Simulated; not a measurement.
# Pb2Ti2O6, r2SCAN +U: a self-consistent calculation at fixed positions

Program: an electronic-structure code (development build), plane waves with its own PAW datasets. The cell matches entry 2107527 of the Crystallography Open Database, at 0.966 times its volume per atom.

## Input

Lengths are in Å, energies in eV and positions fractional. Keys for the starting density, mixing and convergence are left out.

```yaml
crystal:
  lattice:
    - [3.90194869, 3.90194869, 0.0]
    - [3.90194869, -3.90194869, 0.0]
    - [0.0, 0.0, 3.97994022]
  atoms:
    - { symbol: Pb, position: [0.0, 0.0, 0.0] }
    - { symbol: Pb, position: [0.5, 0.5, 0.0] }
    - { symbol: Ti, position: [0.0, 0.5, 0.523] }
    - { symbol: Ti, position: [0.5, 0.0, 0.523] }
    - { symbol: O, position: [0.0, 0.5, 0.066] }
    - { symbol: O, position: [0.5, 0.0, 0.066] }
    - { symbol: O, position: [0.25, 0.25, 0.567] }
    - { symbol: O, position: [0.75, 0.75, 0.567] }
    - { symbol: O, position: [0.25, 0.75, 0.567] }
    - { symbol: O, position: [0.75, 0.25, 0.567] }
kpoints:
  mp_grid: { grid: [3, 3, 5], shift: [0.0, 0.0, 0.5] }
magnetization:
  spin_polarized: true
scf:
  occupations: { method: fermi_dirac, width: 0.0476 }
hamiltonian:
  pseudopotentials: { kind: paw }
  xc: r2scan
  hubbard:
    projectors: all-electron-ortho-atomic
    sites: [{ species: Ti, l: d, u_eff: 6.91 }]
basis:
  ecutwfc: 500
```

## Result

- Free energy: -32260.3991 eV per cell, -3226.0399 eV per atom (its zero depends on the PAW datasets)
- Energy extrapolated to zero smearing: -32260.3991 eV per cell
- Valence electrons: 88
- k-points at the start of the run: 9
- Spin: collinear, with every site's spin moment under 0.01 μB

Electrons near each atom are the smooth valence density's integral over a sphere (radii in Å: Pb 1.40, Ti 1.40, O 0.95). The spheres may overlap, only waves up to 11 Å⁻¹ are summed, and the values aren't ionic charges.

| Atom | Electrons |
|---|---|
| Pb 1 | 11.82 |
| Pb 2 | 11.82 |
| Ti 3 | 11.87 |
| Ti 4 | 11.87 |
| O 5 | 5.79 |
| O 6 | 5.79 |
| O 7 | 5.80 |
| O 8 | 5.80 |
| O 9 | 5.80 |
| O 10 | 5.80 |

Long-wave Fourier components of the smooth valence density, as its integral over the cell times exp(-iG·r), in electrons:

| h k l | d, Å | Re | Im |
|---|---|---|---|
| 0 0 1 | 3.980 | -7.39 | 6.62 |
| 1 1 0 | 3.902 | -8.45 | 0.00 |
| 1 -1 0 | 3.902 | -8.45 | 0.00 |
| 1 1 1 | 2.786 | 19.0 | 1.58 |
| 1 1 -1 | 2.786 | 19.0 | -1.58 |
| 1 -1 1 | 2.786 | 19.0 | 1.58 |
| 1 -1 -1 | 2.786 | 19.0 | -1.58 |
| 2 0 0 | 2.759 | 18.1 | 0.00 |
| 0 2 0 | 2.759 | 18.1 | 0.00 |
| 0 2 1 | 2.268 | 19.5 | -7.30 |
| 0 2 -1 | 2.268 | 19.5 | 7.30 |
| 2 0 1 | 2.268 | 19.5 | -7.30 |
| 2 0 -1 | 2.268 | 19.5 | 7.30 |
| 0 0 2 | 1.990 | 29.7 | -16.4 |

This state isn't known to be the ground state.
